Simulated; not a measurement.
# Co6Gd2B4, PBE +U: a self-consistent calculation at fixed positions

Program: an electronic-structure code (development build), plane waves with its own PAW datasets. The cell matches entry 1511012 of the Crystallography Open Database, at 1.007 times its volume per atom.

## Input

Lengths are in Å, energies in eV and positions fractional. Keys for the starting density, mixing and convergence are left out.

```yaml
crystal:
  lattice:
    - [10.1407358, 0.0, 0.0]
    - [-2.53518395, 4.39106489, 0.0]
    - [0.0, 0.0, 3.02578389]
  atoms:
    - { symbol: Co, position: [0.25, 0.0, 0.5], spin: 3.0 }
    - { symbol: Co, position: [0.75, 0.0, 0.5], spin: 3.0 }
    - { symbol: Co, position: [0.25, 0.5, 0.5], spin: 3.0 }
    - { symbol: Co, position: [0.75, 0.5, 0.5], spin: 3.0 }
    - { symbol: Co, position: [0.0, 0.5, 0.5], spin: 3.0 }
    - { symbol: Co, position: [0.5, 0.5, 0.5], spin: 3.0 }
    - { symbol: Gd, position: [0.0, 0.0, 0.0], spin: 7.0 }
    - { symbol: Gd, position: [0.5, 0.0, 0.0], spin: 7.0 }
    - { symbol: B, position: [0.16665, 0.6667, 0.0] }
    - { symbol: B, position: [0.66665, 0.6667, 0.0] }
    - { symbol: B, position: [0.3333, 0.3333, 0.0] }
    - { symbol: B, position: [0.8333, 0.3333, 0.0] }
kpoints:
  mp_grid: { grid: [2, 4, 6], shift: [0.0, 0.0, 0.5] }
magnetization:
  spin_polarized: true
scf:
  occupations: { method: fermi_dirac, width: 0.1074 }
hamiltonian:
  pseudopotentials: { kind: paw }
  xc: pbe
  hubbard:
    projectors: all-electron-ortho-atomic
    sites:
      - { species: Co, l: d, u_eff: 4.39 }
      - { species: Gd, l: f, u_eff: 3.42 }
basis:
  ecutwfc: 420
```

## Result

- Free energy: -50031.4035 eV per cell, -4169.2836 eV per atom (its zero depends on the PAW datasets)
- Energy extrapolated to zero smearing: -50031.3394 eV per cell
- Valence electrons: 150
- k-points at the start of the run: 18
- Spin: collinear
- Total spin moment of the cell: about 12.5 μB

Electrons near each atom are the smooth valence density's integral over a sphere (radii in Å: Co 1.39, Gd 1.40, B 1.15). The spheres may overlap, only waves up to 11 Å⁻¹ are summed, and the values aren't ionic charges. The spin moments are the program's own, from other spheres that don't overlap.

| Atom | Electrons | Spin moment, μB |
|---|---|---|
| Co 1 | 17.27 | -1.32 |
| Co 2 | 17.27 | -1.32 |
| Co 3 | 17.25 | 1.40 |
| Co 4 | 17.25 | 1.40 |
| Co 5 | 17.27 | -1.32 |
| Co 6 | 17.27 | -1.32 |
| Gd 7 | 15.80 | 7.13 |
| Gd 8 | 15.80 | 7.13 |
| B 9 | 2.95 | 0.03 |
| B 10 | 2.95 | 0.03 |
| B 11 | 2.95 | 0.03 |
| B 12 | 2.95 | 0.03 |

Long-wave Fourier components of the smooth valence density, as its integral over the cell times exp(-iG·r), in electrons:

| h k l | d, Å | Re | Im |
|---|---|---|---|
| 2 0 0 | 4.391 | -6.41 | 0.00 |
| 2 -1 0 | 4.391 | -6.47 | 0.00 |
| 0 1 0 | 4.391 | -6.40 | 0.00 |
| 0 0 1 | 3.026 | -49.4 | 0.00 |
| 4 -1 0 | 2.535 | -1.58 | 0.00 |
| 2 1 0 | 2.535 | -1.48 | 0.00 |
| 2 -2 0 | 2.535 | -1.58 | 0.00 |
| 2 0 1 | 2.491 | 37.9 | 0.00 |
| 2 0 -1 | 2.491 | 37.9 | 0.00 |
| 2 -1 1 | 2.491 | 38.0 | 0.00 |
| 2 -1 -1 | 2.491 | 38.0 | 0.00 |
| 0 1 1 | 2.491 | 37.9 | 0.00 |
| 0 1 -1 | 2.491 | 37.9 | 0.00 |
| 4 0 0 | 2.196 | 75.3 | 0.00 |

This state isn't known to be the ground state.
